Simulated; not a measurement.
# Mg2W2O8, PBE: a self-consistent calculation at fixed positions

Program: an electronic-structure code (development build), plane waves with its own PAW datasets. The cell is a slab in vacuum. It was generated, and needn't be a real material.

## Input

Lengths are in Å, energies in eV and positions fractional. Keys for the starting density, mixing and convergence are left out.

```yaml
crystal:
  lattice:
    - [4.7728, 0.0, 0.0]
    - [-0.205361, -5.076109, 0.0]
    - [0.0, 0.0, 20.26366219]
  atoms:
    - { symbol: Mg, position: [0.544472, 0.21465, 0.50861373] }
    - { symbol: Mg, position: [0.506826, 0.727827, 0.41537339] }
    - { symbol: W, position: [0.004232, 0.237204, 0.3704096] }
    - { symbol: W, position: [0.037248, 0.691548, 0.5482928] }
    - { symbol: O, position: [0.279371, 0.847704, 0.6289369] }
    - { symbol: O, position: [0.822886, 0.476859, 0.6295904] }
    - { symbol: O, position: [0.798905, 0.001905, 0.57284262] }
    - { symbol: O, position: [0.278288, 0.375558, 0.5665225] }
    - { symbol: O, position: [0.257951, 0.370315, 0.42808694] }
    - { symbol: O, position: [0.747308, 0.083526, 0.42499096] }
    - { symbol: O, position: [0.76583, 0.564707, 0.49798245] }
    - { symbol: O, position: [0.267334, 0.847492, 0.49341307] }
kpoints:
  mp_grid: { grid: [4, 4, 1], shift: [0.5, 0.0, 0.0] }
magnetization:
  spin_polarized: false
scf:
  occupations: { method: fermi_dirac }
hamiltonian:
  pseudopotentials: { kind: paw }
  xc: pbe
basis:
  ecutwfc: 420
```

## Result

- Free energy: -29146.4973 eV per cell, -2428.8748 eV per atom (its zero depends on the PAW datasets)
- Energy extrapolated to zero smearing: -29146.2554 eV per cell
- Valence electrons: 96
- k-points at the start of the run: 8
- Spin: not polarised

Electrons near each atom are the smooth valence density's integral over a sphere (radii in Å: Mg 1.40, W 1.40, O 0.95). The spheres may overlap, only waves up to 11 Å⁻¹ are summed, and the values aren't ionic charges.

| Atom | Electrons |
|---|---|
| Mg 1 | 9.54 |
| Mg 2 | 9.05 |
| W 3 | 12.84 |
| W 4 | 13.50 |
| O 5 | 5.25 |
| O 6 | 5.21 |
| O 7 | 5.47 |
| O 8 | 5.52 |
| O 9 | 5.72 |
| O 10 | 5.75 |
| O 11 | 5.86 |
| O 12 | 5.87 |

Long-wave Fourier components of the smooth valence density, as its integral over the cell times exp(-iG·r), in electrons:

| h k l | d, Å | Re | Im |
|---|---|---|---|
| 0 0 1 | 20.264 | -82.5 | -2.00 |
| 0 0 2 | 10.132 | 49.6 | 1.97 |
| 0 0 3 | 6.755 | -14.5 | 0.29 |
| 0 1 0 | 5.076 | -3.77 | -1.00 |
| 0 0 4 | 5.066 | -7.79 | -3.49 |
| 0 1 1 | 4.924 | -6.17 | -2.95 |
| 0 1 -1 | 4.924 | 12.8 | 1.78 |
| 1 0 0 | 4.769 | 5.72 | -0.63 |
| 1 0 1 | 4.642 | -1.86 | 1.07 |
| 1 0 -1 | 4.642 | -3.25 | -0.18 |
| 0 1 2 | 4.538 | 10.4 | 7.26 |
| 0 1 -2 | 4.538 | -15.0 | 0.57 |
| 1 0 2 | 4.315 | -5.69 | -3.80 |
| 1 0 -2 | 4.315 | -3.22 | 3.80 |

This state isn't known to be the ground state.
